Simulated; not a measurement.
# Al2N6Ti8, r2SCAN: a self-consistent calculation at fixed positions

Program: an electronic-structure code (development build), plane waves with its own PAW datasets. The cell is strained, with displaced atoms. It was generated, and needn't be a real material.

## Input

Lengths are in Å, energies in eV and positions fractional. Keys for the starting density, mixing and convergence are left out.

```yaml
crystal:
  lattice:
    - [1.508416, 2.604337, 0.008796]
    - [-1.500055, 2.59951, -0.00023]
    - [0.070606, 0.038684, 23.48452]
  atoms:
    - { symbol: Al, position: [0.290726, 0.32624, 0.250982] }
    - { symbol: Al, position: [0.668238, 0.646013, 0.751748] }
    - { symbol: "N", position: [0.018201, 0.952499, 0.994925] }
    - { symbol: "N", position: [0.050245, 0.002487, 0.500118] }
    - { symbol: Ti, position: [0.998388, 0.011795, 0.151535] }
    - { symbol: Ti, position: [0.990292, 0.007558, 0.653995] }
    - { symbol: Ti, position: [0.018407, 0.977746, 0.347167] }
    - { symbol: Ti, position: [0.986826, 0.991113, 0.846043] }
    - { symbol: Ti, position: [0.319695, 0.326742, 0.050668] }
    - { symbol: Ti, position: [0.711117, 0.62508, 0.552248] }
    - { symbol: Ti, position: [0.2717, 0.362434, 0.446974] }
    - { symbol: Ti, position: [0.653385, 0.686051, 0.942575] }
    - { symbol: "N", position: [0.652853, 0.661828, 0.100311] }
    - { symbol: "N", position: [0.330817, 0.334094, 0.606303] }
    - { symbol: "N", position: [0.648751, 0.675503, 0.39411] }
    - { symbol: "N", position: [0.318014, 0.341068, 0.896067] }
kpoints:
  mp_grid: { grid: [7, 7, 1], shift: [0.5, 0.0, 0.0] }
magnetization:
  spin_polarized: false
scf:
  occupations: { method: gaussian, width: 0.0937 }
  lower_state_search: "off"
hamiltonian:
  pseudopotentials: { kind: paw }
  xc: r2scan
basis:
  ecutwfc: 500
```

## Result

- Free energy: -23450.2265 eV per cell, -1465.6392 eV per atom (its zero depends on the PAW datasets)
- Energy extrapolated to zero smearing: -23450.2186 eV per cell
- Valence electrons: 132
- k-points at the start of the run: 25
- Spin: not polarised

Electrons near each atom are the smooth valence density's integral over a sphere (radii in Å: Al 1.40, N 1.02, Ti 1.40). The spheres may overlap, only waves up to 11 Å⁻¹ are summed, and the values aren't ionic charges.

| Atom | Electrons |
|---|---|
| Al 1 | 2.10 |
| Al 2 | 2.13 |
| N 3 | 5.05 |
| N 4 | 5.10 |
| Ti 5 | 11.23 |
| Ti 6 | 11.35 |
| Ti 7 | 11.42 |
| Ti 8 | 11.35 |
| Ti 9 | 11.55 |
| Ti 10 | 11.57 |
| Ti 11 | 11.65 |
| Ti 12 | 11.80 |
| N 13 | 5.09 |
| N 14 | 5.09 |
| N 15 | 5.11 |
| N 16 | 5.15 |

Long-wave Fourier components of the smooth valence density, as the integral over the cell of the density times exp(-iG·r), in electrons:

| h k l | d, Å | Re | Im |
|---|---|---|---|
| 0 0 1 | 23.484 | 0.17 | 0.84 |
| 0 0 2 | 11.742 | 29.5 | 1.25 |
| 0 0 3 | 7.828 | 0.16 | 0.26 |
| 0 0 4 | 5.871 | -24.6 | 0.28 |
| 0 0 5 | 4.697 | -1.35 | 0.03 |
| 0 0 6 | 3.914 | 10.1 | -0.24 |
| 0 0 7 | 3.355 | -1.77 | 0.34 |
| 0 0 8 | 2.936 | -6.86 | -1.36 |
| 0 0 9 | 2.609 | -0.22 | -1.59 |
| 1 0 0 | 2.608 | 16.3 | -2.28 |
| 1 1 0 | 2.602 | 10.5 | -1.17 |
| 0 1 0 | 2.601 | 10.9 | 1.32 |
| 1 0 1 | 2.594 | -6.67 | 0.58 |
| 1 0 -1 | 2.590 | -0.11 | 0.72 |

This state isn't known to be the ground state.
